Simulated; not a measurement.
# Ge3Ag3Cl3, a composed functional: a self-consistent calculation at fixed positions

Program: an electronic-structure code (development build), plane waves with its own PAW datasets. The cell is a known structure type with other elements put in, then strained and with its atoms displaced. It was generated, and needn't be a real material.

## Input

Lengths are in Å, energies in eV and positions fractional. Keys for the starting density, mixing and convergence are left out.

```yaml
crystal:
  lattice:
    - [3.437594, 6.052229, -0.011718]
    - [-3.436338, 6.051504, 0.026421]
    - [-0.022522, 0.005013, 4.036142]
  atoms:
    - { symbol: Ge, position: [0.993441, 0.021045, 0.006741] }
    - { symbol: Ag, position: [0.257909, 0.732793, 0.430371] }
    - { symbol: Ag, position: [0.728097, 0.021496, 0.532408] }
    - { symbol: Ag, position: [0.996469, 0.260242, 0.510089] }
    - { symbol: Cl, position: [0.596789, 0.398386, 0.001651] }
    - { symbol: Cl, position: [0.432197, 0.979562, 0.037363] }
    - { symbol: Cl, position: [0.000166, 0.591463, 0.999558] }
    - { symbol: Ge, position: [0.341546, 0.328512, 0.52171] }
    - { symbol: Ge, position: [0.663416, 0.655002, 0.502302] }
kpoints:
  mp_grid: { grid: [2, 2, 3], shift: [0, 0, 0] }
magnetization:
  spin_polarized: false
scf:
  occupations: { method: methfessel_paxton, width: 0.021 }
hamiltonian:
  pseudopotentials: { kind: paw }
  xc:
    exchange: pbe
    correlation: pbe
    exx: { coeff: 0.35, omega: 0.225 }
basis:
  ecutwfc: 420
```

## Result

The hybrid ran on the mesh above. Its free energy and density were then corrected to a 3×3×5 mesh, by adding the change that a PBE run showed between the two meshes.

- Free energy: -38911.6240 eV per cell, -4323.5138 eV per atom (its zero depends on the PAW datasets)
- Valence electrons: 120
- k-points at the start of the run: 8
- Spin: not polarised

Electrons near each atom are the smooth valence density's integral over a sphere (radii in Å: Ge 1.40, Ag 1.40, Cl 1.28). The spheres may overlap, only waves up to 11 Å⁻¹ are summed, and the values aren't ionic charges.

| Atom | Electrons |
|---|---|
| Ge 1 | 12.77 |
| Ag 2 | 18.22 |
| Ag 3 | 18.18 |
| Ag 4 | 18.25 |
| Cl 5 | 6.25 |
| Cl 6 | 6.23 |
| Cl 7 | 6.22 |
| Ge 8 | 12.62 |
| Ge 9 | 12.54 |

Long-wave Fourier components of the smooth valence density, as its integral over the cell times exp(-iG·r), in electrons:

| h k l | d, Å | Re | Im |
|---|---|---|---|
| 1 1 0 | 6.052 | 13.4 | -0.24 |
| 1 0 0 | 5.978 | 8.79 | 1.84 |
| 0 1 0 | 5.976 | 9.54 | -4.19 |
| 0 0 1 | 4.036 | -40.0 | -2.28 |
| 2 1 0 | 3.480 | 12.2 | -21.8 |
| 1 2 0 | 3.479 | 11.4 | 19.4 |
| 1 -1 0 | 3.437 | 5.81 | 22.3 |
| 0 1 1 | 3.362 | 14.9 | 3.81 |
| 1 1 1 | 3.362 | 1.55 | -6.97 |
| 1 0 -1 | 3.358 | 14.8 | -0.73 |
| 1 1 -1 | 3.354 | 7.88 | 5.46 |
| 1 0 1 | 3.332 | -0.85 | 0.09 |
| 0 1 -1 | 3.328 | -1.23 | 1.30 |
| 2 2 0 | 3.026 | -8.05 | 0.08 |

This state isn't known to be the ground state.
